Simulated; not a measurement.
# N4AsB, PBE: a self-consistent calculation at fixed positions

Program: an electronic-structure code (development build), plane waves with its own PAW datasets. The cell is a known structure type with other elements put in, at an estimated volume. It was generated, and needn't be a real material.

## Input

Lengths are in Å, energies in eV and positions fractional. Keys for the starting density, mixing and convergence are left out.

```yaml
crystal:
  lattice:
    - [0.0, 4.506354, 0.0]
    - [4.506354, 0.0, 0.0]
    - [2.253177, 2.253177, -3.43791]
  atoms:
    - { symbol: "N", position: [0.40589, 0.29022, 0.73524] }
    - { symbol: "N", position: [0.70978, 0.14113, 0.26476] }
    - { symbol: "N", position: [0.85887, 0.97454, 0.73524] }
    - { symbol: "N", position: [0.02546, 0.59411, 0.26476] }
    - { symbol: As, position: [0.0, 0.0, 0.0] }
    - { symbol: B, position: [0.75, 0.25, 0.5] }
kpoints:
  mp_grid: { grid: [5, 5, 5], shift: [0.0, 0.0, 0.5] }
magnetization:
  spin_polarized: false
scf:
  occupations: { method: fermi_dirac }
  lower_state_search: "off"
hamiltonian:
  pseudopotentials: { kind: paw }
  xc: pbe
basis:
  ecutwfc: 420
```

## Result

- Free energy: -6539.6029 eV per cell, -1089.9338 eV per atom (its zero depends on the PAW datasets)
- Energy extrapolated to zero smearing: -6539.4919 eV per cell
- Valence electrons: 38
- k-points at the start of the run: 21
- Spin: not polarised

Electrons near each atom are the smooth valence density's integral over a sphere (radii in Å: N 1.02, As 1.40, B 1.15). The spheres may overlap, only waves up to 11 Å⁻¹ are summed, and the values aren't ionic charges.

| Atom | Electrons |
|---|---|
| N 1 | 5.03 |
| N 2 | 5.03 |
| N 3 | 5.03 |
| N 4 | 5.03 |
| As 5 | 16.70 |
| B 6 | 4.90 |

Long-wave Fourier components of the smooth valence density, as its integral over the cell times exp(-iG·r), in electrons:

| h k l | d, Å | Re | Im |
|---|---|---|---|
| 0 1 0 | 3.769 | 13.2 | -5.66 |
| 0 1 1 | 3.769 | 13.2 | 5.66 |
| 1 0 0 | 3.769 | 13.2 | 5.66 |
| 1 0 1 | 3.769 | 13.2 | -5.66 |
| 0 0 1 | 3.438 | 7.79 | 0.00 |
| 1 1 1 | 3.187 | 7.71 | 0.00 |
| 1 -1 0 | 3.187 | 7.71 | 0.00 |
| 1 1 0 | 2.337 | 9.22 | 8.67 |
| 1 -1 1 | 2.337 | 9.22 | 8.67 |
| 1 -1 -1 | 2.337 | 9.22 | -8.67 |
| 1 1 2 | 2.337 | 9.22 | -8.67 |
| 0 2 1 | 2.253 | 2.11 | 0.00 |
| 2 0 1 | 2.253 | 2.11 | 0.00 |
| 0 1 2 | 2.043 | 5.99 | 1.21 |

This state isn't known to be the ground state.
